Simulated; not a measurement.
# Fe2Cl4, PBE: a self-consistent calculation at fixed positions

Program: an electronic-structure code (development build), plane waves with its own PAW datasets. The cell is a known structure type with other elements put in, then strained and with its atoms displaced. It was generated, and needn't be a real material.

## Input

Lengths are in Å, energies in eV and positions fractional. Keys for the starting density, mixing and convergence are left out.

```yaml
crystal:
  lattice:
    - [6.056375, -0.061872, 0.008166]
    - [-0.061872, 5.76522, 0.021126]
    - [0.005534, 0.014316, 3.988873]
  atoms:
    - { symbol: Fe, position: [0.979614, 0.989838, 0.013071] }
    - { symbol: Fe, position: [0.518502, 0.49057, 0.563692] }
    - { symbol: Cl, position: [0.322483, 0.30339, 0.960924] }
    - { symbol: Cl, position: [0.204794, 0.841214, 0.487957] }
    - { symbol: Cl, position: [0.679568, 0.687199, 0.008355] }
    - { symbol: Cl, position: [0.81703, 0.20766, 0.506714] }
kpoints:
  mp_grid: { grid: [3, 3, 5], shift: [0.0, 0.0, 0.0] }
magnetization:
  spin_polarized: false
scf:
  occupations: { method: fermi_dirac }
  lower_state_search: "off"
hamiltonian:
  pseudopotentials: { kind: paw }
  xc: pbe
basis:
  ecutwfc: 420
```

## Result

- Free energy: -13279.2055 eV per cell, -2213.2009 eV per atom (its zero depends on the PAW datasets)
- Energy extrapolated to zero smearing: -13278.9959 eV per cell
- Valence electrons: 60
- k-points at the start of the run: 23
- Spin: not polarised

Electrons near each atom are the smooth valence density's integral over a sphere (radii in Å: Fe 1.40, Cl 1.28). The spheres may overlap, only waves up to 11 Å⁻¹ are summed, and the values aren't ionic charges.

| Atom | Electrons |
|---|---|
| Fe 1 | 15.03 |
| Fe 2 | 15.27 |
| Cl 3 | 6.19 |
| Cl 4 | 6.13 |
| Cl 5 | 6.19 |
| Cl 6 | 6.15 |

Long-wave Fourier components of the smooth valence density, as the integral over the cell of the density times exp(-iG·r), in electrons:

| h k l | d, Å | Re | Im |
|---|---|---|---|
| 1 0 0 | 6.055 | -1.07 | 3.22 |
| 0 1 0 | 5.764 | 0.53 | -0.79 |
| 1 -1 0 | 4.219 | 28.7 | -2.45 |
| 1 1 0 | 4.132 | 28.5 | -0.47 |
| 0 0 1 | 3.989 | 0.85 | 4.76 |
| 1 0 1 | 3.335 | 16.8 | -5.46 |
| 1 0 -1 | 3.327 | 16.4 | 6.55 |
| 0 1 1 | 3.291 | 18.7 | -4.07 |
| 0 1 -1 | 3.269 | 14.9 | 7.90 |
| 2 0 0 | 3.028 | 12.6 | 1.02 |
| 1 -1 -1 | 2.904 | 11.5 | -1.42 |
| 1 -1 1 | 2.894 | 12.8 | 6.82 |
| 0 2 0 | 2.882 | 13.2 | 3.79 |
| 1 1 1 | 2.880 | -10.4 | 6.87 |

This state isn't known to be the ground state. Spin polarisation was switched off, and a magnetic state may lie much lower.
